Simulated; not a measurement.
# Dy2N2, PBEsol with spin-orbit coupling: a self-consistent calculation at fixed positions

Program: an electronic-structure code (development build), plane waves with its own PAW datasets. The cell is strained, with displaced atoms. It was generated, and needn't be a real material.

## Input

Lengths are in Å, energies in eV and positions fractional. Keys for the starting density, mixing and convergence are left out.

```yaml
crystal:
  lattice:
    - [-2.374791, -0.002515, 2.444223]
    - [2.370658, 0.032764, 2.44009]
    - [0.03528, 4.864363, 0.030249]
  atoms:
    - { symbol: Dy, position: [0.000568, 0.000706, 0.999202], spin: 5, spin_axis: [-0.41704, -0.28123, -0.86429] }
    - { symbol: Dy, position: [0.506681, 0.485629, 0.497399], spin: 5, spin_axis: [-0.41704, -0.28123, -0.86429] }
    - { symbol: "N", position: [0.986234, 0.985227, 0.491398] }
    - { symbol: "N", position: [0.478836, 0.505914, 0.01294] }
kpoints:
  mp_grid: { grid: [5, 5, 4], shift: [0.5, 0.0, 0.0] }
magnetization:
  noncollinear: true
  spin_orbit: true
scf:
  occupations: { method: fermi_dirac }
hamiltonian:
  pseudopotentials: { kind: paw_fr }
  xc: pbesol
basis:
  ecutwfc: 420
```

## Result

- Free energy: -21780.2320 eV per cell, -5445.0580 eV per atom (its zero depends on the PAW datasets)
- Energy extrapolated to zero smearing: -21780.0641 eV per cell
- Valence electrons: 50
- k-points at the start of the run: 100
- Spin: spinor wavefunctions
- Total spin moment of the cell: about (-5.8, -5.6, -5.6) μB

Electrons near each atom are the smooth valence density's integral over a sphere (radii in Å: Dy 1.40, N 1.02). The spheres may overlap, only waves up to 11 Å⁻¹ are summed, and the values aren't ionic charges. The spin moments are the program's own, under a smooth weight round each atom that overlaps its neighbours', so an atom can show some of a neighbour's spin and they needn't add up to the total.

| Atom | Electrons | Spin moment (x, y, z), μB |
|---|---|---|
| Dy 1 | 17.99 | -2.76, -2.67, -2.68 |
| Dy 2 | 17.99 | -2.76, -2.68, -2.68 |
| N 3 | 4.83 | -0.09, -0.09, -0.09 |
| N 4 | 4.83 | -0.09, -0.09, -0.09 |

Long-wave Fourier components of the smooth valence density, as its integral over the cell times exp(-iG·r), in electrons:

| h k l | d, Å | Re | Im |
|---|---|---|---|
| 0 0 1 | 4.864 | -0.01 | -0.80 |
| 1 0 0 | 3.406 | 0.03 | 0.35 |
| 0 1 0 | 3.400 | 0.04 | -0.79 |
| 0 1 1 | 2.812 | 17.3 | 1.19 |
| 1 0 -1 | 2.793 | 17.3 | -1.61 |
| 1 0 1 | 2.788 | 17.2 | -0.92 |
| 0 1 -1 | 2.762 | 17.1 | 0.49 |
| 1 1 0 | 2.442 | 26.7 | 1.22 |
| 0 0 2 | 2.432 | 26.6 | 0.29 |
| 1 -1 0 | 2.373 | 25.8 | -0.88 |
| 1 1 1 | 2.193 | 0.09 | -1.15 |
| 1 1 -1 | 2.172 | -0.01 | -0.32 |
| 1 -1 -1 | 2.145 | 0.03 | 2.03 |
| 1 -1 1 | 2.120 | 0.05 | 1.22 |

This state isn't known to be the ground state. An open f shell has many self-consistent states, and a run often ends in a higher one.
